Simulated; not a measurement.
# Cl2, a composed functional: a self-consistent calculation at fixed positions

Program: an electronic-structure code (development build), plane waves with its own PAW datasets. The system is an isolated atom, molecule or cluster in a periodic box.

## Input

Lengths are in Å, energies in eV and positions fractional. Keys for the starting density, mixing and convergence are left out.

```yaml
crystal:
  lattice:
    - [11.341322, 0.0, 0.0]
    - [0.0, 11.326894, 0.0]
    - [0.0, 0.0, 12.707753]
  atoms:
    - { symbol: Cl, position: [0.544581047, 0.467564863, 0.431313261], spin: 1.0 }
    - { symbol: Cl, position: [0.455418953, 0.532435137, 0.568686739], spin: 1.0 }
kpoints:
  mp_grid: { grid: [1, 1, 1], shift: [0.0, 0.0, 0.0] }
magnetization:
  spin_polarized: true
scf:
  occupations: { method: gaussian, width: 0.0734 }
hamiltonian:
  pseudopotentials: { kind: paw }
  xc: { exchange: r2scan, correlation: pbe }
basis:
  ecutwfc: 500
```

## Result

- Free energy: -2166.9591 eV per cell, -1083.4795 eV per atom (its zero depends on the PAW datasets)
- Energy extrapolated to zero smearing: -2166.9591 eV per cell
- Valence electrons: 14
- k-points at the start of the run: 1
- Spin: collinear, with every site's spin moment under 0.01 μB

Electrons near each atom are the smooth valence density's integral over a sphere (radii in Å: Cl 1.28). The spheres may overlap, only waves up to 11 Å⁻¹ are summed, and the values aren't ionic charges.

| Atom | Electrons |
|---|---|
| Cl 1 | 6.07 |
| Cl 2 | 6.07 |

Long-wave Fourier components of the smooth valence density, as its integral over the cell times exp(-iG·r), in electrons:

| h k l | d, Å | Re | Im |
|---|---|---|---|
| 0 0 1 | 12.708 | -12.2 | 0.00 |
| 1 0 0 | 11.341 | -12.8 | 0.00 |
| 0 1 0 | 11.327 | -13.0 | 0.00 |
| 1 0 1 | 8.461 | 12.6 | 0.00 |
| 1 0 -1 | 8.461 | 9.75 | 0.00 |
| 0 1 1 | 8.456 | 10.3 | 0.00 |
| 0 1 -1 | 8.456 | 12.4 | 0.00 |
| 1 1 0 | 8.014 | 12.5 | 0.00 |
| 1 -1 0 | 8.014 | 11.2 | 0.00 |
| 1 1 1 | 6.779 | -11.3 | 0.00 |
| 1 1 -1 | 6.779 | -10.6 | 0.00 |
| 1 -1 1 | 6.779 | -12.0 | 0.00 |
| 1 -1 -1 | 6.779 | -7.49 | 0.00 |
| 0 0 2 | 6.354 | 7.82 | 0.00 |

This state isn't known to be the ground state.
